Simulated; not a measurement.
# ClAlO2, PBE: a self-consistent calculation at fixed positions

Program: an electronic-structure code (development build), plane waves with its own PAW datasets. The cell is a known structure type with other elements put in, at an estimated volume. It was generated, and needn't be a real material.

## Input

Lengths are in Å, energies in eV and positions fractional. Keys for the starting density, mixing and convergence are left out.

```yaml
crystal:
  lattice:
    - [1.498589, 2.595631, 0.0]
    - [-1.498589, 2.595631, 0.0]
    - [0.0, -1.73042, 5.531746]
  atoms:
    - { symbol: Cl, position: [0.0, 0.0, 0.0] }
    - { symbol: Al, position: [0.5, 0.5, 0.5] }
    - { symbol: O, position: [0.228, 0.228, 0.684] }
    - { symbol: O, position: [0.772, 0.772, 0.316] }
kpoints:
  mp_grid: { grid: [7, 7, 3], shift: [0.0, 0.0, 0.5] }
magnetization:
  spin_polarized: false
scf:
  occupations: { method: fermi_dirac }
  lower_state_search: "off"
hamiltonian:
  pseudopotentials: { kind: paw }
  xc: pbe
basis:
  ecutwfc: 420
```

## Result

- Free energy: -2750.5599 eV per cell, -687.6400 eV per atom (its zero depends on the PAW datasets)
- Energy extrapolated to zero smearing: -2750.4873 eV per cell
- Valence electrons: 22
- k-points at the start of the run: 44
- Spin: not polarised

Electrons near each atom are the smooth valence density's integral over a sphere (radii in Å: Cl 1.28, Al 1.40, O 0.95). The spheres may overlap, only waves up to 11 Å⁻¹ are summed, and the values aren't ionic charges.

| Atom | Electrons |
|---|---|
| Cl 1 | 5.96 |
| Al 2 | 2.97 |
| O 3 | 5.65 |
| O 4 | 5.65 |

Long-wave Fourier components of the smooth valence density, as its integral over the cell times exp(-iG·r), in electrons:

| h k l | d, Å | Re | Im |
|---|---|---|---|
| 0 0 1 | 5.532 | -0.54 | 0.00 |
| 0 0 2 | 2.766 | -2.24 | 0.00 |
| 0 1 0 | 2.564 | 3.56 | 0.00 |
| 1 1 -1 | 2.564 | 3.56 | 0.00 |
| 1 0 0 | 2.564 | 3.56 | 0.00 |
| 1 1 0 | 2.477 | -4.87 | 0.00 |
| 0 1 -1 | 2.477 | -4.87 | 0.00 |
| 1 0 -1 | 2.477 | -4.87 | 0.00 |
| 1 1 -2 | 2.200 | 7.59 | 0.00 |
| 0 1 1 | 2.200 | 7.59 | 0.00 |
| 1 0 1 | 2.200 | 7.59 | 0.00 |
| 1 1 1 | 2.045 | 5.57 | 0.00 |
| 0 1 -2 | 2.045 | 5.56 | 0.00 |
| 1 0 -2 | 2.045 | 5.56 | 0.00 |

This state isn't known to be the ground state.
